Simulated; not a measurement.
# Li2O8P2Ni2, PBE: a self-consistent calculation at fixed positions

Program: an electronic-structure code (development build), plane waves with its own PAW datasets. The cell is strained, with displaced atoms. It was generated, and needn't be a real material.

## Input

Lengths are in Å, energies in eV and positions fractional. Keys for the starting density, mixing and convergence are left out.

```yaml
crystal:
  lattice:
    - [2.632659, 3.93209, 0.045925]
    - [2.628793, -3.929541, -0.059797]
    - [0.015856, -0.079665, -6.063659]
  atoms:
    - { symbol: Li, position: [0.677551, 0.327706, 0.756201] }
    - { symbol: Li, position: [0.327085, 0.670005, 0.24935] }
    - { symbol: O, position: [0.252263, 0.75824, 0.954727] }
    - { symbol: O, position: [0.754236, 0.248891, 0.463485] }
    - { symbol: O, position: [0.755634, 0.238222, 0.050969] }
    - { symbol: O, position: [0.245082, 0.76061, 0.537352] }
    - { symbol: P, position: [0.355431, 0.643592, 0.758381] }
    - { symbol: P, position: [0.655279, 0.352006, 0.248708] }
    - { symbol: O, position: [0.689778, 0.760016, 0.756509] }
    - { symbol: O, position: [0.308209, 0.232733, 0.252704] }
    - { symbol: O, position: [0.765232, 0.701138, 0.25456] }
    - { symbol: O, position: [0.240933, 0.308225, 0.753145] }
    - { symbol: Ni, position: [0.990291, 0.995324, 0.0055] }
    - { symbol: Ni, position: [0.988705, 0.999089, 0.499896] }
  symmetry: { detect: false, time_reversal: true }
kpoints:
  mp_grid: { grid: [4, 4, 3], shift: [0.0, 0.0, 0.0] }
magnetization:
  spin_polarized: true
scf:
  occupations: { method: fermi_dirac }
  lower_state_search: "off"
hamiltonian:
  pseudopotentials: { kind: paw }
  xc: pbe
basis:
  ecutwfc: 420
```

## Result

- Free energy: -18144.2147 eV per cell, -1296.0153 eV per atom (its zero depends on the PAW datasets)
- Energy extrapolated to zero smearing: -18144.2131 eV per cell
- Valence electrons: 100
- k-points at the start of the run: 26
- Spin: collinear
- Total spin moment of the cell: about 0.0 μB

Electrons near each atom are the smooth valence density's integral over a sphere (radii in Å: Li 1.40, O 0.95, P 1.39, Ni 1.38). The spheres may overlap, only waves up to 11 Å⁻¹ are summed, and the values aren't ionic charges. The spin moments are the program's own, from other spheres that don't overlap.

| Atom | Electrons | Spin moment, μB |
|---|---|---|
| Li 1 | 3.74 | 0.00 |
| Li 2 | 3.79 | 0.00 |
| O 3 | 6.01 | -0.03 |
| O 4 | 6.00 | 0.03 |
| O 5 | 6.02 | -0.03 |
| O 6 | 5.91 | 0.03 |
| P 7 | 10.72 | 0.00 |
| P 8 | 10.48 | 0.00 |
| O 9 | 6.03 | 0.00 |
| O 10 | 5.96 | 0.00 |
| O 11 | 5.96 | -0.01 |
| O 12 | 6.01 | 0.00 |
| Ni 13 | 17.81 | -1.55 |
| Ni 14 | 17.80 | 1.55 |

Long-wave Fourier components of the smooth valence density, as its integral over the cell times exp(-iG·r), in electrons:

| h k l | d, Å | Re | Im |
|---|---|---|---|
| 0 0 1 | 6.062 | 0.14 | -0.75 |
| 1 0 0 | 4.374 | 22.7 | 2.05 |
| 0 1 0 | 4.370 | 23.7 | 0.62 |
| 1 -1 0 | 3.930 | 23.9 | 1.55 |
| 0 1 1 | 3.578 | -5.43 | -0.52 |
| 1 0 -1 | 3.565 | -6.05 | 0.69 |
| 1 0 1 | 3.530 | 5.30 | -1.07 |
| 0 1 -1 | 3.513 | 5.55 | 1.49 |
| 1 -1 -1 | 3.338 | 8.25 | 0.62 |
| 1 -1 1 | 3.258 | -7.59 | 0.17 |
| 0 0 2 | 3.031 | 17.8 | 0.02 |
| 1 1 0 | 2.631 | 31.4 | 1.87 |
| 0 1 2 | 2.513 | 28.9 | -0.71 |
| 1 0 -2 | 2.504 | 29.0 | 2.68 |

This state isn't known to be the ground state.
